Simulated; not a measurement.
# Ni2P2, PBE: a self-consistent calculation at fixed positions

Program: an electronic-structure code (development build), plane waves with its own PAW datasets. The cell is a known structure type with other elements put in, at an estimated volume. It was generated, and needn't be a real material.

## Input

Lengths are in Å, energies in eV and positions fractional. Keys for the starting density, mixing and convergence are left out.

```yaml
crystal:
  lattice:
    - [5.02655358, 2.51327679, 2.51327679]
    - [2.51327679, 5.02655358, 2.51327679]
    - [2.51327679, 2.51327679, 5.02655358]
  atoms:
    - { symbol: Ni, position: [0.0, 0.0, 0.0], spin: 3.0 }
    - { symbol: Ni, position: [0.5, 0.5, 0.5], spin: 3.0 }
    - { symbol: P, position: [0.25, 0.25, 0.25] }
    - { symbol: P, position: [0.75, 0.75, 0.75] }
kpoints:
  mp_grid: { grid: [6, 6, 6], shift: [0.5, 0.5, 0.5] }
magnetization:
  spin_polarized: true
scf:
  occupations: { method: fermi_dirac, width: 0.0141 }
hamiltonian:
  pseudopotentials: { kind: paw }
  xc: pbe
basis:
  ecutwfc: 420
```

## Result

- Free energy: -13190.4475 eV per cell, -3297.6119 eV per atom (its zero depends on the PAW datasets)
- Energy extrapolated to zero smearing: -13190.4460 eV per cell
- Valence electrons: 46
- k-points at the start of the run: 28
- Spin: collinear, with every site's spin moment under 0.01 μB

Electrons near each atom are the smooth valence density's integral over a sphere (radii in Å: Ni 1.38, P 1.39). The spheres may overlap, only waves up to 11 Å⁻¹ are summed, and the values aren't ionic charges.

| Atom | Electrons |
|---|---|
| Ni 1 | 17.50 |
| Ni 2 | 17.50 |
| P 3 | 4.34 |
| P 4 | 4.34 |

Long-wave Fourier components of the smooth valence density, as the integral over the cell of the density times exp(-iG·r), in electrons:

| h k l | d, Å | Re | Im |
|---|---|---|---|
| 2 2 2 | 2.902 | 23.6 | 0.00 |
| 0 1 1 | 2.902 | 23.6 | 0.00 |
| 1 0 1 | 2.902 | 23.6 | 0.00 |
| 1 1 0 | 2.902 | 23.6 | 0.00 |
| 1 1 2 | 2.513 | 26.6 | 0.00 |
| 1 2 1 | 2.513 | 26.6 | 0.00 |
| 2 1 1 | 2.513 | 26.6 | 0.00 |
| 3 3 2 | 1.777 | 18.9 | 0.00 |
| 2 3 3 | 1.777 | 18.9 | 0.00 |
| 3 2 3 | 1.777 | 18.9 | 0.00 |
| 0 1 -1 | 1.777 | 18.9 | 0.00 |
| 1 0 -1 | 1.777 | 18.9 | 0.00 |
| 1 -1 0 | 1.777 | 18.9 | 0.00 |
| 3 3 4 | 1.516 | 16.2 | 0.00 |

This state isn't known to be the ground state.
